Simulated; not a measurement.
# Mg4Te7Se, r2SCAN: a self-consistent calculation at fixed positions

Program: an electronic-structure code (development build), plane waves with its own PAW datasets. The cell is a crystal's, with a point defect. It was generated, and needn't be a real material.

## Input

Lengths are in Å, energies in eV and positions fractional. Keys for the starting density, mixing and convergence are left out.

```yaml
crystal:
  lattice:
    - [6.974739, -0.004012, 0.001536]
    - [-0.004012, 6.946194, -0.001552]
    - [0.001536, -0.001552, 6.998855]
  atoms:
    - { symbol: Mg, position: [0.997199, 0.026322, 0.998989] }
    - { symbol: Mg, position: [0.504885, 0.989828, 0.510306] }
    - { symbol: Mg, position: [0.538625, 0.484887, 0.967196] }
    - { symbol: Mg, position: [0.974332, 0.466967, 0.494983] }
    - { symbol: Te, position: [0.376074, 0.366421, 0.415953] }
    - { symbol: Te, position: [0.09677, 0.586063, 0.89177] }
    - { symbol: Te, position: [0.897465, 0.124811, 0.604941] }
    - { symbol: Te, position: [0.598466, 0.904861, 0.086917] }
    - { symbol: Te, position: [0.591782, 0.589991, 0.615591] }
    - { symbol: Te, position: [0.89795, 0.391013, 0.097278] }
    - { symbol: Se, position: [0.111827, 0.884439, 0.394219] }
    - { symbol: Te, position: [0.410419, 0.115797, 0.886221] }
kpoints:
  mp_grid: { grid: [3, 3, 3], shift: [0.5, 0.0, 0.5] }
magnetization:
  spin_polarized: false
scf:
  occupations: { method: fermi_dirac }
  lower_state_search: "off"
hamiltonian:
  pseudopotentials: { kind: paw }
  xc: r2scan
basis:
  ecutwfc: 500
```

## Result

- Free energy: -62153.4057 eV per cell, -5179.4505 eV per atom (its zero depends on the PAW datasets)
- Energy extrapolated to zero smearing: -62153.4051 eV per cell
- Valence electrons: 168
- k-points at the start of the run: 14
- Spin: not polarised

Electrons near each atom are the smooth valence density's integral over a sphere (radii in Å: Mg 1.40, Te 1.40, Se 1.40). The spheres may overlap, only waves up to 11 Å⁻¹ are summed, and the values aren't ionic charges.

| Atom | Electrons |
|---|---|
| Mg 1 | 8.79 |
| Mg 2 | 8.80 |
| Mg 3 | 8.95 |
| Mg 4 | 8.93 |
| Te 5 | 14.22 |
| Te 6 | 14.32 |
| Te 7 | 14.19 |
| Te 8 | 14.33 |
| Te 9 | 14.30 |
| Te 10 | 14.42 |
| Se 11 | 14.90 |
| Te 12 | 14.37 |

Long-wave Fourier components of the smooth valence density, as its integral over the cell times exp(-iG·r), in electrons:

| h k l | d, Å | Re | Im |
|---|---|---|---|
| 0 0 1 | 6.999 | -0.33 | 6.87 |
| 1 0 0 | 6.975 | 0.17 | 1.87 |
| 0 1 0 | 6.946 | -1.16 | -10.0 |
| 1 0 1 | 4.941 | -2.81 | -0.31 |
| 1 0 -1 | 4.939 | 1.92 | 11.8 |
| 0 1 -1 | 4.931 | -2.59 | 5.37 |
| 0 1 1 | 4.929 | 2.21 | -4.55 |
| 1 -1 0 | 4.925 | -4.79 | -0.72 |
| 1 1 0 | 4.919 | -2.35 | -4.40 |
| 1 -1 1 | 4.029 | -16.6 | 3.72 |
| 1 -1 -1 | 4.026 | -13.1 | -1.20 |
| 1 1 -1 | 4.024 | -15.9 | -0.72 |
| 1 1 1 | 4.024 | -16.0 | 1.56 |
| 0 0 2 | 3.499 | 53.4 | 4.11 |

This state isn't known to be the ground state.
